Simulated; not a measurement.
# Li2B2O4, a composed functional: a self-consistent calculation at fixed positions

Program: an electronic-structure code (development build), plane waves with its own PAW datasets. The cell is a slab in vacuum. It was generated, and needn't be a real material.

## Input

Lengths are in Å, energies in eV and positions fractional. Keys for the starting density, mixing and convergence are left out.

```yaml
crystal:
  lattice:
    - [4.266881, 0.0, 0.0]
    - [2.24599, 3.837724, 0.0]
    - [0.0, 0.0, 20.03241492]
  atoms:
    - { symbol: Li, position: [0.474329, 0.485145, 0.4243123] }
    - { symbol: Li, position: [0.513905, 0.447059, 0.55481921] }
    - { symbol: B, position: [0.817979, 0.792049, 0.51137412] }
    - { symbol: B, position: [0.156168, 0.133032, 0.46804363] }
    - { symbol: O, position: [0.987573, 0.789431, 0.5756877] }
    - { symbol: O, position: [0.038914, 0.867364, 0.46300211] }
    - { symbol: O, position: [0.827872, 0.461899, 0.48955972] }
    - { symbol: O, position: [0.438009, 0.062112, 0.51667336] }
kpoints:
  mp_grid: { grid: [5, 5, 1], shift: [0.0, 0.5, 0.0] }
magnetization:
  spin_polarized: false
scf:
  occupations: { method: methfessel_paxton, width: 0.1653 }
  lower_state_search: "off"
hamiltonian:
  pseudopotentials: { kind: paw }
  xc:
    exchange: { pbe: { weight: 1.0, kappa: 0.475, mu: 0.1002 } }
    correlation: pbe
efield:
  axis: 3
  dipole_correction: true
basis:
  ecutwfc: 420
```

## Result

- Free energy: -2936.1099 eV per cell, -367.0137 eV per atom (its zero depends on the PAW datasets)
- Energy extrapolated to zero smearing: -2936.1110 eV per cell
- Valence electrons: 36
- k-points at the start of the run: 13
- Spin: not polarised

Electrons near each atom are the smooth valence density's integral over a sphere (radii in Å: Li 1.40, B 1.15, O 0.95). The spheres may overlap, only waves up to 11 Å⁻¹ are summed, and the values aren't ionic charges.

| Atom | Electrons |
|---|---|
| Li 1 | 3.05 |
| Li 2 | 3.23 |
| B 3 | 4.90 |
| B 4 | 4.20 |
| O 5 | 5.63 |
| O 6 | 5.85 |
| O 7 | 5.89 |
| O 8 | 5.88 |

Long-wave Fourier components of the smooth valence density, as its integral over the cell times exp(-iG·r), in electrons:

| h k l | d, Å | Re | Im |
|---|---|---|---|
| 0 0 1 | 20.032 | -34.2 | 0.98 |
| 0 0 2 | 10.016 | 29.2 | -1.58 |
| 0 0 3 | 6.678 | -22.3 | 1.51 |
| 0 0 4 | 5.008 | 14.8 | -0.72 |
| 0 0 5 | 4.006 | -8.23 | -0.58 |
| 0 1 0 | 3.838 | 1.98 | 5.12 |
| 1 1 0 | 3.775 | 1.16 | 3.47 |
| 0 1 1 | 3.769 | -3.44 | -3.84 |
| 0 1 -1 | 3.769 | -0.52 | -5.17 |
| 1 1 1 | 3.710 | -2.99 | -4.02 |
| 1 1 -1 | 3.710 | 1.60 | -1.53 |
| 1 0 0 | 3.683 | 5.21 | 1.58 |
| 1 0 1 | 3.622 | -5.25 | -0.99 |
| 1 0 -1 | 3.622 | -4.27 | -2.25 |

This state isn't known to be the ground state.
